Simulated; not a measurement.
# C6Sc2Al6, PBE: a self-consistent calculation at fixed positions

Program: an electronic-structure code (development build), plane waves with its own PAW datasets. The cell is strained, with displaced atoms. It was generated, and needn't be a real material.

## Input

Lengths are in Å, energies in eV and positions fractional. Keys for the starting density, mixing and convergence are left out.

```yaml
crystal:
  lattice:
    - [3.324985, -0.029426, -0.004571]
    - [-1.687976, 2.868987, -0.010623]
    - [-0.022855, -0.07453, 16.593443]
  atoms:
    - { symbol: C, position: [0.259533, 0.619088, 0.25894] }
    - { symbol: C, position: [0.718434, 0.334804, 0.749097] }
    - { symbol: C, position: [0.348041, 0.708447, 0.587972] }
    - { symbol: C, position: [0.726658, 0.413848, 0.084882] }
    - { symbol: C, position: [0.301278, 0.659473, 0.902901] }
    - { symbol: C, position: [0.69848, 0.277296, 0.417563] }
    - { symbol: Sc, position: [0.994559, 0.034445, 0.996173] }
    - { symbol: Sc, position: [0.9592, 0.984789, 0.514176] }
    - { symbol: Al, position: [0.246054, 0.577997, 0.118526] }
    - { symbol: Al, position: [0.664334, 0.276819, 0.637628] }
    - { symbol: Al, position: [0.329452, 0.666442, 0.362143] }
    - { symbol: Al, position: [0.743522, 0.38831, 0.865047] }
    - { symbol: Al, position: [0.343836, 0.656189, 0.747666] }
    - { symbol: Al, position: [0.689665, 0.388081, 0.245003] }
kpoints:
  mp_grid: { grid: [6, 6, 1], shift: [0.0, 0.5, 0.5] }
magnetization:
  spin_polarized: false
scf:
  occupations: { method: cold, width: 0.0109 }
  lower_state_search: "off"
hamiltonian:
  pseudopotentials: { kind: paw }
  xc: pbe
basis:
  ecutwfc: 420
```

## Result

- Free energy: -9000.1800 eV per cell, -642.8700 eV per atom (its zero depends on the PAW datasets)
- Energy extrapolated to zero smearing: -9000.1799 eV per cell
- Valence electrons: 64
- k-points at the start of the run: 18
- Spin: not polarised

Electrons near each atom are the smooth valence density's integral over a sphere (radii in Å: C 1.06, Sc 1.40, Al 1.40). The spheres may overlap, only waves up to 11 Å⁻¹ are summed, and the values aren't ionic charges.

| Atom | Electrons |
|---|---|
| C 1 | 4.31 |
| C 2 | 4.35 |
| C 3 | 4.00 |
| C 4 | 4.07 |
| C 5 | 3.99 |
| C 6 | 3.79 |
| Sc 7 | 9.86 |
| Sc 8 | 9.94 |
| Al 9 | 3.33 |
| Al 10 | 3.34 |
| Al 11 | 3.25 |
| Al 12 | 3.40 |
| Al 13 | 3.27 |
| Al 14 | 3.28 |

Long-wave Fourier components of the smooth valence density, as its integral over the cell times exp(-iG·r), in electrons:

| h k l | d, Å | Re | Im |
|---|---|---|---|
| 0 0 1 | 16.593 | -0.05 | 1.79 |
| 0 0 2 | 8.296 | 13.4 | -0.96 |
| 0 0 3 | 5.531 | 0.61 | 2.44 |
| 0 0 4 | 4.148 | 11.9 | -3.36 |
| 0 0 5 | 3.319 | -0.96 | 2.18 |
| 1 -1 0 | 2.895 | 0.87 | 3.28 |
| 0 1 0 | 2.854 | 3.03 | -0.46 |
| 1 -1 1 | 2.853 | 1.06 | -0.53 |
| 1 -1 -1 | 2.851 | 1.20 | -0.63 |
| 1 0 0 | 2.851 | 7.52 | 2.16 |
| 0 1 -1 | 2.817 | -2.24 | -2.95 |
| 1 0 -1 | 2.813 | 2.26 | -0.85 |
| 0 1 1 | 2.808 | -2.38 | 0.25 |
| 1 0 1 | 2.806 | 0.70 | -1.74 |

This state isn't known to be the ground state.
